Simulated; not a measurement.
# O3TiLa, r2SCAN +U: a self-consistent calculation at fixed positions

Program: an electronic-structure code (development build), plane waves with its own PAW datasets. The cell is strained, with displaced atoms. It was generated, and needn't be a real material.

## Input

Lengths are in Å, energies in eV and positions fractional. Keys for the starting density, mixing and convergence are left out.

```yaml
crystal:
  lattice:
    - [3.996978, 0.010335, -0.048457]
    - [0.010335, 3.832741, 0.050325]
    - [-0.048457, 0.050325, 3.944564]
  atoms:
    - { symbol: O, position: [0.525657, 0.508257, 0.976184] }
    - { symbol: O, position: [0.991164, 0.49317, 0.514226] }
    - { symbol: O, position: [0.488006, 0.000264, 0.495079] }
    - { symbol: Ti, position: [0.501119, 0.521143, 0.496381] }
    - { symbol: La, position: [0.0142, 0.011922, 0.001564] }
kpoints:
  mp_grid: { grid: [5, 5, 5], shift: [0.0, 0.5, 0.5] }
magnetization:
  spin_polarized: true
scf:
  occupations: { method: fermi_dirac }
hamiltonian:
  pseudopotentials: { kind: paw }
  xc: r2scan
  hubbard:
    projectors: all-electron-ortho-atomic
    sites: [{ species: Ti, l: d, u_eff: 4.0 }]
basis:
  ecutwfc: 500
```

## Result

- Free energy: -10481.1138 eV per cell, -2096.2228 eV per atom (its zero depends on the PAW datasets)
- Energy extrapolated to zero smearing: -10481.1106 eV per cell
- Valence electrons: 41
- k-points at the start of the run: 63
- Spin: collinear
- Total spin moment of the cell: about 1.0 μB

Electrons near each atom are the smooth valence density's integral over a sphere (radii in Å: O 0.95, Ti 1.40, La 1.40). The spheres may overlap, only waves up to 11 Å⁻¹ are summed, and the values aren't ionic charges. The spin moments are the program's own, from other spheres that don't overlap.

| Atom | Electrons | Spin moment, μB |
|---|---|---|
| O 1 | 5.81 | 0.01 |
| O 2 | 5.79 | 0.01 |
| O 3 | 5.85 | -0.02 |
| Ti 4 | 12.21 | 0.61 |
| La 5 | 8.08 | 0.04 |

Eigenvalues of the Hubbard occupation matrices (spin up; spin down):

- Ti 4 3d: 0.11 0.11 0.21 0.25 0.94; 0.08 0.10 0.10 0.21 0.23

Long-wave Fourier components of the smooth valence density, as its integral over the cell times exp(-iG·r), in electrons:

| h k l | d, Å | Re | Im |
|---|---|---|---|
| 1 0 0 | 3.996 | -7.98 | 0.27 |
| 0 0 1 | 3.943 | -8.07 | 0.83 |
| 0 1 0 | 3.832 | -8.07 | 0.76 |
| 1 0 -1 | 2.842 | 6.37 | 0.42 |
| 0 1 1 | 2.784 | 6.00 | -1.82 |
| 1 1 0 | 2.774 | 5.77 | -3.21 |
| 1 0 1 | 2.773 | 5.86 | 0.43 |
| 1 -1 0 | 2.758 | 5.80 | -0.05 |
| 0 1 -1 | 2.713 | 5.63 | 0.31 |
| 1 -1 -1 | 2.299 | 7.40 | -1.02 |
| 1 1 1 | 2.271 | 7.32 | 0.48 |
| 1 1 -1 | 2.267 | 7.14 | 0.14 |
| 1 -1 1 | 2.223 | 7.17 | -0.61 |
| 2 0 0 | 1.998 | 15.1 | -0.47 |

This state isn't known to be the ground state.
